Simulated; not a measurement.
# S8CuFeCr4, a composed functional: a self-consistent calculation at fixed positions

Program: an electronic-structure code (development build), plane waves with its own PAW datasets. The cell is strained, with displaced atoms. It was generated, and needn't be a real material.

## Input

Lengths are in Å, energies in eV and positions fractional. Keys for the starting density, mixing and convergence are left out.

```yaml
crystal:
  lattice:
    - [-0.046935, 4.916406, 5.063101]
    - [4.99496, 0.042735, 4.973431]
    - [5.033235, 4.86501, 0.004461]
  atoms:
    - { symbol: S, position: [0.642825, 0.638696, 0.572223] }
    - { symbol: S, position: [0.15674, 0.613339, 0.637128] }
    - { symbol: S, position: [0.65212, 0.605603, 0.123766] }
    - { symbol: S, position: [0.62385, 0.131928, 0.612788] }
    - { symbol: S, position: [0.153863, 0.103547, 0.125562] }
    - { symbol: S, position: [0.616613, 0.134172, 0.116214] }
    - { symbol: S, position: [0.105693, 0.177064, 0.616831] }
    - { symbol: S, position: [0.110305, 0.635662, 0.140342] }
    - { symbol: Cu, position: [0.714555, 0.760877, 0.739783] }
    - { symbol: Fe, position: [0.987141, 0.99381, 0.994639] }
    - { symbol: Cr, position: [0.381613, 0.354685, 0.420552] }
    - { symbol: Cr, position: [0.853004, 0.403895, 0.365944] }
    - { symbol: Cr, position: [0.378503, 0.410931, 0.856971] }
    - { symbol: Cr, position: [0.412019, 0.82968, 0.378019] }
kpoints:
  mp_grid: { grid: [3, 3, 3], shift: [0.0, 0.0, 0.0] }
magnetization:
  spin_polarized: false
scf:
  occupations: { method: fermi_dirac }
  lower_state_search: "off"
hamiltonian:
  pseudopotentials: { kind: paw }
  xc: { exchange: slater, correlation: pbe }
basis:
  ecutwfc: 420
```

## Result

- Free energy: -30932.9880 eV per cell, -2209.4991 eV per atom (its zero depends on the PAW datasets)
- Energy extrapolated to zero smearing: -30932.6895 eV per cell
- Valence electrons: 139
- k-points at the start of the run: 14
- Spin: not polarised

Electrons near each atom are the smooth valence density's integral over a sphere (radii in Å: S 1.32, Cu 1.40, Fe 1.40, Cr 1.40). The spheres may overlap, only waves up to 11 Å⁻¹ are summed, and the values aren't ionic charges.

| Atom | Electrons |
|---|---|
| S 1 | 5.71 |
| S 2 | 5.39 |
| S 3 | 5.39 |
| S 4 | 5.47 |
| S 5 | 5.13 |
| S 6 | 5.30 |
| S 7 | 5.30 |
| S 8 | 5.39 |
| Cu 9 | 19.02 |
| Fe 10 | 16.21 |
| Cr 11 | 13.52 |
| Cr 12 | 13.62 |
| Cr 13 | 13.38 |
| Cr 14 | 13.58 |

Long-wave Fourier components of the smooth valence density, as its integral over the cell times exp(-iG·r), in electrons:

| h k l | d, Å | Re | Im |
|---|---|---|---|
| 1 0 0 | 5.814 | -10.4 | 5.00 |
| 1 1 1 | 5.743 | -1.15 | 2.32 |
| 0 0 1 | 5.733 | -8.07 | 2.37 |
| 0 1 0 | 5.676 | -7.76 | 4.60 |
| 0 1 1 | 5.037 | 4.94 | 1.22 |
| 1 1 0 | 5.015 | -2.52 | -1.20 |
| 1 0 1 | 4.869 | 8.82 | -4.07 |
| 1 0 -1 | 3.584 | 26.9 | 3.09 |
| 2 1 1 | 3.527 | 26.3 | 7.84 |
| 1 2 1 | 3.524 | 26.7 | -4.82 |
| 1 -1 0 | 3.503 | 28.1 | 6.38 |
| 1 1 2 | 3.498 | 28.2 | 11.0 |
| 0 1 -1 | 3.460 | 27.2 | 0.43 |
| 2 1 0 | 3.048 | 30.8 | -25.0 |

This state isn't known to be the ground state.
